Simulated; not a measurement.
# Rh2Tm2, r2SCAN: a self-consistent calculation at fixed positions

Program: an electronic-structure code (development build), plane waves with its own PAW datasets. The cell matches entry 2310185 of the Crystallography Open Database, at 0.972 times its volume per atom.

## Input

Lengths are in Å, energies in eV and positions fractional. Keys for the starting density, mixing and convergence are left out.

```yaml
crystal:
  lattice:
    - [3.32660849, 0.0, 3.32660849]
    - [0.0, 3.32660849, 0.0]
    - [3.32660849, 0.0, -3.32660849]
  atoms:
    - { symbol: Rh, position: [0.0, 0.0, 0.0], spin: 1.0 }
    - { symbol: Rh, position: [0.5, 0.0, 0.5], spin: 1.0 }
    - { symbol: Tm, position: [0.0, 0.5, 0.5], spin: 2.0 }
    - { symbol: Tm, position: [0.5, 0.5, 0.0], spin: 2.0 }
kpoints:
  mp_grid: { grid: [4, 5, 4], shift: [0.5, 0.0, 0.5] }
magnetization:
  spin_polarized: true
scf:
  occupations: { method: fermi_dirac, width: 0.0215 }
hamiltonian:
  pseudopotentials: { kind: paw }
  xc: r2scan
basis:
  ecutwfc: 500
```

## Result

- Free energy: -38679.6962 eV per cell, -9669.9240 eV per atom (its zero depends on the PAW datasets)
- Energy extrapolated to zero smearing: -38679.6910 eV per cell
- Valence electrons: 80
- k-points at the start of the run: 40 (the crystal's symmetry wasn't imposed)
- Spin: collinear
- Total spin moment of the cell: about 3.7 μB

Electrons near each atom are the smooth valence density's integral over a sphere (radii in Å: Rh 1.40, Tm 1.40). The spheres may overlap, only waves up to 11 Å⁻¹ are summed, and the values aren't ionic charges. The spin moments are the program's own, from other spheres that don't overlap.

| Atom | Electrons | Spin moment, μB |
|---|---|---|
| Rh 1 | 16.27 | 0.06 |
| Rh 2 | 16.27 | 0.06 |
| Tm 3 | 20.91 | 1.79 |
| Tm 4 | 20.91 | 1.79 |

Long-wave Fourier components of the smooth valence density, as its integral over the cell times exp(-iG·r), in electrons:

| h k l | d, Å | Re | Im |
|---|---|---|---|
| 1 0 1 | 3.327 | -9.79 | 0.00 |
| 0 1 0 | 3.327 | -9.82 | 0.00 |
| 1 0 -1 | 3.327 | -9.79 | 0.00 |
| 0 0 2 | 2.352 | 43.2 | 0.00 |
| 1 1 1 | 2.352 | 43.2 | 0.00 |
| 1 1 -1 | 2.352 | 43.2 | 0.00 |
| 1 -1 1 | 2.352 | 43.2 | 0.00 |
| 1 -1 -1 | 2.352 | 43.2 | 0.00 |
| 2 0 0 | 2.352 | 43.2 | 0.00 |
| 0 1 2 | 1.921 | -9.77 | 0.00 |
| 0 1 -2 | 1.921 | -9.74 | 0.00 |
| 2 1 0 | 1.921 | -9.77 | 0.00 |
| 2 -1 0 | 1.921 | -9.74 | 0.00 |
| 2 0 2 | 1.663 | 28.2 | 0.00 |

This state isn't known to be the ground state. An open f shell has many self-consistent states, and a run often ends in a higher one.
